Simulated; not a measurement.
# O6Si2In6, PBE: a self-consistent calculation at fixed positions

Program: an electronic-structure code (development build), plane waves with its own PAW datasets. The cell is a known structure type with other elements put in, then strained and with its atoms displaced. It was generated, and needn't be a real material.

## Input

Lengths are in Å, energies in eV and positions fractional. Keys for the starting density, mixing and convergence are left out.

```yaml
crystal:
  lattice:
    - [9.216493, 0.093203, -0.206927]
    - [-4.52753, 8.161514, 0.186741]
    - [-0.084221, 0.039138, 3.822117]
  atoms:
    - { symbol: O, position: [0.570529, 0.159706, 0.249111] }
    - { symbol: O, position: [0.406393, 0.56943, 0.75347] }
    - { symbol: O, position: [0.839724, 0.40873, 0.24636] }
    - { symbol: O, position: [0.432301, 0.841129, 0.753265] }
    - { symbol: O, position: [0.588972, 0.430824, 0.245164] }
    - { symbol: O, position: [0.161985, 0.588724, 0.756332] }
    - { symbol: Si, position: [0.664865, 0.332658, 0.24876] }
    - { symbol: Si, position: [0.335625, 0.668101, 0.758873] }
    - { symbol: In, position: [0.29691, 0.355554, 0.252961] }
    - { symbol: In, position: [0.941999, 0.295603, 0.749641] }
    - { symbol: In, position: [0.64629, 0.943798, 0.251995] }
    - { symbol: In, position: [0.706876, 0.649428, 0.752279] }
    - { symbol: In, position: [0.057443, 0.703682, 0.249567] }
    - { symbol: In, position: [0.351777, 0.056501, 0.752518] }
kpoints:
  mp_grid: { grid: [3, 3, 5], shift: [0.5, 0.0, 0.5] }
magnetization:
  spin_polarized: false
scf:
  occupations: { method: fermi_dirac }
  lower_state_search: "off"
hamiltonian:
  pseudopotentials: { kind: paw }
  xc: pbe
basis:
  ecutwfc: 420
```

## Result

- Free energy: -38257.8479 eV per cell, -2732.7034 eV per atom (its zero depends on the PAW datasets)
- Energy extrapolated to zero smearing: -38257.7803 eV per cell
- Valence electrons: 122
- k-points at the start of the run: 23
- Spin: not polarised

Electrons near each atom are the smooth valence density's integral over a sphere (radii in Å: O 0.95, Si 1.40, In 1.40). The spheres may overlap, only waves up to 11 Å⁻¹ are summed, and the values aren't ionic charges.

| Atom | Electrons |
|---|---|
| O 1 | 5.94 |
| O 2 | 6.01 |
| O 3 | 5.95 |
| O 4 | 5.94 |
| O 5 | 5.98 |
| O 6 | 5.96 |
| Si 7 | 9.71 |
| Si 8 | 9.98 |
| In 9 | 11.27 |
| In 10 | 11.27 |
| In 11 | 11.28 |
| In 12 | 11.27 |
| In 13 | 11.27 |
| In 14 | 11.27 |

Long-wave Fourier components of the smooth valence density, as its integral over the cell times exp(-iG·r), in electrons:

| h k l | d, Å | Re | Im |
|---|---|---|---|
| 0 1 0 | 8.206 | -16.1 | 0.11 |
| 1 0 0 | 8.102 | -16.1 | -0.05 |
| 1 -1 0 | 7.961 | -16.2 | 0.34 |
| 1 1 0 | 4.746 | -13.7 | 0.41 |
| 1 -2 0 | 4.661 | -13.8 | -0.52 |
| 2 -1 0 | 4.604 | -13.1 | -0.32 |
| 0 2 0 | 4.103 | -1.91 | 0.14 |
| 2 0 0 | 4.051 | -2.52 | 0.42 |
| 2 -2 0 | 3.980 | -2.26 | -0.46 |
| 0 0 1 | 3.819 | 0.81 | 0.01 |
| 1 -1 -1 | 3.511 | 11.3 | -0.36 |
| 1 0 -1 | 3.494 | -11.8 | -0.33 |
| 0 1 1 | 3.490 | -12.1 | 0.54 |
| 0 1 -1 | 3.434 | 11.1 | 0.11 |

This state isn't known to be the ground state.
